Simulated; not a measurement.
# La2O9SrBa3, PBE: a self-consistent calculation at fixed positions

Program: an electronic-structure code (development build), plane waves with its own PAW datasets. The cell is a known structure type with other elements put in, at an estimated volume. It was generated, and needn't be a real material.

## Input

Lengths are in Å, energies in eV and positions fractional. Keys for the starting density, mixing and convergence are left out.

```yaml
crystal:
  lattice:
    - [3.11635, 5.397675, 0.0]
    - [-3.11635, 5.397675, 0.0]
    - [0.0, 0.0, 7.824918]
  atoms:
    - { symbol: La, position: [0.3333, 0.3334, 0.1667] }
    - { symbol: La, position: [0.6667, 0.6666, 0.8333] }
    - { symbol: O, position: [0.1667, 0.6666, 0.3333] }
    - { symbol: O, position: [0.1667, 0.1667, 0.3333] }
    - { symbol: O, position: [0.6666, 0.1667, 0.3333] }
    - { symbol: O, position: [0.8333, 0.3334, 0.6667] }
    - { symbol: O, position: [0.3334, 0.8333, 0.6667] }
    - { symbol: O, position: [0.8333, 0.8333, 0.6667] }
    - { symbol: Sr, position: [0.0, 0.0, 0.5] }
    - { symbol: Ba, position: [0.0, 0.0, 0.0] }
    - { symbol: O, position: [0.5, 0.5, 0.0] }
    - { symbol: O, position: [0.0, 0.5, 0.0] }
    - { symbol: O, position: [0.5, 0.0, 0.0] }
    - { symbol: Ba, position: [0.3333, 0.3334, 0.6667] }
    - { symbol: Ba, position: [0.6667, 0.6666, 0.3333] }
kpoints:
  mp_grid: { grid: [4, 4, 3], shift: [0.0, 0.0, 0.5] }
magnetization:
  spin_polarized: false
scf:
  occupations: { method: fermi_dirac }
  lower_state_search: "off"
hamiltonian:
  pseudopotentials: { kind: paw }
  xc: pbe
basis:
  ecutwfc: 420
```

## Result

- Free energy: -39011.0704 eV per cell, -2600.7380 eV per atom (its zero depends on the PAW datasets)
- Energy extrapolated to zero smearing: -39010.9466 eV per cell
- Valence electrons: 116
- k-points at the start of the run: 17
- Spin: not polarised

Electrons near each atom are the smooth valence density's integral over a sphere (radii in Å: La 1.40, O 0.95, Sr 1.40, Ba 1.40). The spheres may overlap, only waves up to 11 Å⁻¹ are summed, and the values aren't ionic charges.

| Atom | Electrons |
|---|---|
| La 1 | 8.71 |
| La 2 | 8.71 |
| O 3 | 5.58 |
| O 4 | 5.58 |
| O 5 | 5.58 |
| O 6 | 5.58 |
| O 7 | 5.58 |
| O 8 | 5.58 |
| Sr 9 | 8.61 |
| Ba 10 | 7.29 |
| O 11 | 5.62 |
| O 12 | 5.62 |
| O 13 | 5.62 |
| Ba 14 | 7.29 |
| Ba 15 | 7.29 |

Long-wave Fourier components of the smooth valence density, as its integral over the cell times exp(-iG·r), in electrons:

| h k l | d, Å | Re | Im |
|---|---|---|---|
| 0 0 1 | 7.825 | 0.47 | 0.00 |
| 0 1 0 | 5.398 | -0.17 | 0.00 |
| 1 0 0 | 5.398 | -0.16 | 0.00 |
| 1 1 0 | 5.398 | -0.16 | 0.00 |
| 0 1 1 | 4.443 | -19.0 | 0.00 |
| 0 1 -1 | 4.443 | -0.05 | 0.00 |
| 1 0 1 | 4.443 | -19.0 | 0.00 |
| 1 0 -1 | 4.443 | -0.05 | 0.00 |
| 1 1 1 | 4.443 | -0.05 | 0.00 |
| 1 1 -1 | 4.443 | -19.0 | 0.00 |
| 0 0 2 | 3.913 | 0.15 | 0.00 |
| 0 1 2 | 3.168 | 0.55 | 0.00 |
| 0 1 -2 | 3.168 | 11.1 | 0.00 |
| 1 0 2 | 3.168 | 0.54 | 0.00 |

This state isn't known to be the ground state.
